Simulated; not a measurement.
# Mn2Si2Cl, a composed functional: a self-consistent calculation at fixed positions

Program: an electronic-structure code (development build), plane waves with its own PAW datasets. The cell is a known structure type with other elements put in, then strained and with its atoms displaced. It was generated, and needn't be a real material.

## Input

Lengths are in Å, energies in eV and positions fractional. Keys for the starting density, mixing and convergence are left out.

```yaml
crystal:
  lattice:
    - [0.079459, 3.816765, -0.100824]
    - [3.916452, 0.079459, 0.090294]
    - [1.887401, 2.07156, -4.797368]
  atoms:
    - { symbol: Mn, position: [0.732576, 0.24288, 0.497687], spin: 4.5 }
    - { symbol: Mn, position: [0.271885, 0.741008, 0.50454], spin: -4.5 }
    - { symbol: Si, position: [0.349363, 0.381222, 0.228585] }
    - { symbol: Si, position: [0.615425, 0.630636, 0.751054] }
    - { symbol: Cl, position: [0.994885, 0.014379, 0.019322] }
kpoints:
  mp_grid: { grid: [3, 3, 2], shift: [0, 0, 0] }
magnetization:
  spin_polarized: true
scf:
  occupations: { method: methfessel_paxton, width: 0.0823 }
hamiltonian:
  pseudopotentials: { kind: paw }
  xc: { preset: r2scan0, exx: 0.341 }
basis:
  ecutwfc: 500
```

## Result

The hybrid ran on the mesh above. Its free energy and density were then corrected to a 5×5×4 mesh, by adding the change that an r2SCAN run showed between the two meshes.

- Free energy: -10161.5209 eV per cell, -2032.3042 eV per atom (its zero depends on the PAW datasets)
- Valence electrons: 45
- k-points at the start of the run: 10
- Spin: collinear
- Total spin moment of the cell: about -7.0 μB

Electrons near each atom are the smooth valence density's integral over a sphere (radii in Å: Mn 1.40, Si 1.40, Cl 1.28). The spheres may overlap, only waves up to 11 Å⁻¹ are summed, and the values aren't ionic charges. The spin moments are the program's own, from other spheres that don't overlap.

| Atom | Electrons | Spin moment, μB |
|---|---|---|
| Mn 1 | 14.86 | -3.60 |
| Mn 2 | 14.84 | -3.63 |
| Si 3 | 3.91 | 0.26 |
| Si 4 | 4.07 | 0.24 |
| Cl 5 | 6.27 | 0.01 |

Long-wave Fourier components of the smooth valence density, as its integral over the cell times exp(-iG·r), in electrons:

| h k l | d, Å | Re | Im |
|---|---|---|---|
| 0 0 1 | 4.783 | -19.9 | -0.42 |
| 0 1 0 | 3.682 | 1.74 | -0.28 |
| 1 0 1 | 3.607 | 4.99 | -0.95 |
| 0 1 1 | 3.561 | 1.35 | -0.96 |
| 1 0 0 | 3.476 | -0.64 | -0.05 |
| 1 1 1 | 2.790 | -14.7 | -0.87 |
| 1 -1 0 | 2.672 | -14.5 | 1.84 |
| 0 1 -1 | 2.531 | 4.08 | 0.01 |
| 1 0 2 | 2.513 | 0.27 | -0.23 |
| 0 1 2 | 2.416 | 3.71 | -0.76 |
| 1 1 2 | 2.415 | 20.0 | -0.30 |
| 1 -1 1 | 2.406 | 20.0 | -1.23 |
| 1 1 0 | 2.404 | 19.9 | 0.46 |
| 0 0 2 | 2.392 | 19.3 | -0.92 |

This state isn't known to be the ground state.
